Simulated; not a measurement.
# Ru2O4, PBE: a self-consistent calculation at fixed positions

Program: an electronic-structure code (development build), plane waves with its own PAW datasets. The cell is a known structure type with other elements put in, at an estimated volume. It was generated, and needn't be a real material.

## Input

Lengths are in Å, energies in eV and positions fractional. Keys for the starting density, mixing and convergence are left out.

```yaml
crystal:
  lattice:
    - [4.63299461, 0.0, 0.0]
    - [0.0, 4.63299461, 0.0]
    - [0.0, 0.0, 3.04550678]
  atoms:
    - { symbol: Ru, position: [0.0, 0.0, 0.0], spin: 4.0 }
    - { symbol: Ru, position: [0.5, 0.5, 0.5], spin: 4.0 }
    - { symbol: O, position: [0.304, 0.304, 0.0] }
    - { symbol: O, position: [0.696, 0.696, 0.0] }
    - { symbol: O, position: [0.804, 0.196, 0.5] }
    - { symbol: O, position: [0.196, 0.804, 0.5] }
kpoints:
  mp_grid: { grid: [4, 4, 6], shift: [0.0, 0.0, 0.5] }
magnetization:
  spin_polarized: true
scf:
  occupations: { method: fermi_dirac, width: 0.016 }
hamiltonian:
  pseudopotentials: { kind: paw }
  xc: pbe
basis:
  ecutwfc: 420
```

## Result

- Free energy: -14023.3169 eV per cell, -2337.2195 eV per atom (its zero depends on the PAW datasets)
- Energy extrapolated to zero smearing: -14023.3161 eV per cell
- Valence electrons: 56
- k-points at the start of the run: 18
- Spin: collinear, with every site's spin moment under 0.01 μB

Electrons near each atom are the smooth valence density's integral over a sphere (radii in Å: Ru 1.40, O 0.95). The spheres may overlap, only waves up to 11 Å⁻¹ are summed, and the values aren't ionic charges.

| Atom | Electrons |
|---|---|
| Ru 1 | 15.69 |
| Ru 2 | 15.69 |
| O 3 | 5.70 |
| O 4 | 5.70 |
| O 5 | 5.70 |
| O 6 | 5.70 |

Long-wave Fourier components of the smooth valence density, as its integral over the cell times exp(-iG·r), in electrons:

| h k l | d, Å | Re | Im |
|---|---|---|---|
| 1 1 0 | 3.276 | 22.4 | 0.00 |
| 1 -1 0 | 3.276 | 22.4 | 0.00 |
| 0 1 1 | 2.545 | 10.9 | 0.00 |
| 0 1 -1 | 2.545 | 10.9 | 0.00 |
| 1 0 1 | 2.545 | 10.9 | 0.00 |
| 1 0 -1 | 2.545 | 10.9 | 0.00 |
| 0 2 0 | 2.317 | 3.37 | 0.00 |
| 2 0 0 | 2.317 | 3.37 | 0.00 |
| 1 1 1 | 2.231 | -12.1 | 0.00 |
| 1 1 -1 | 2.231 | -12.1 | 0.00 |
| 1 -1 1 | 2.231 | 12.1 | 0.00 |
| 1 -1 -1 | 2.231 | 12.1 | 0.00 |
| 1 2 0 | 2.072 | 7.50 | 0.00 |
| 1 -2 0 | 2.072 | -7.50 | 0.00 |

This state isn't known to be the ground state.
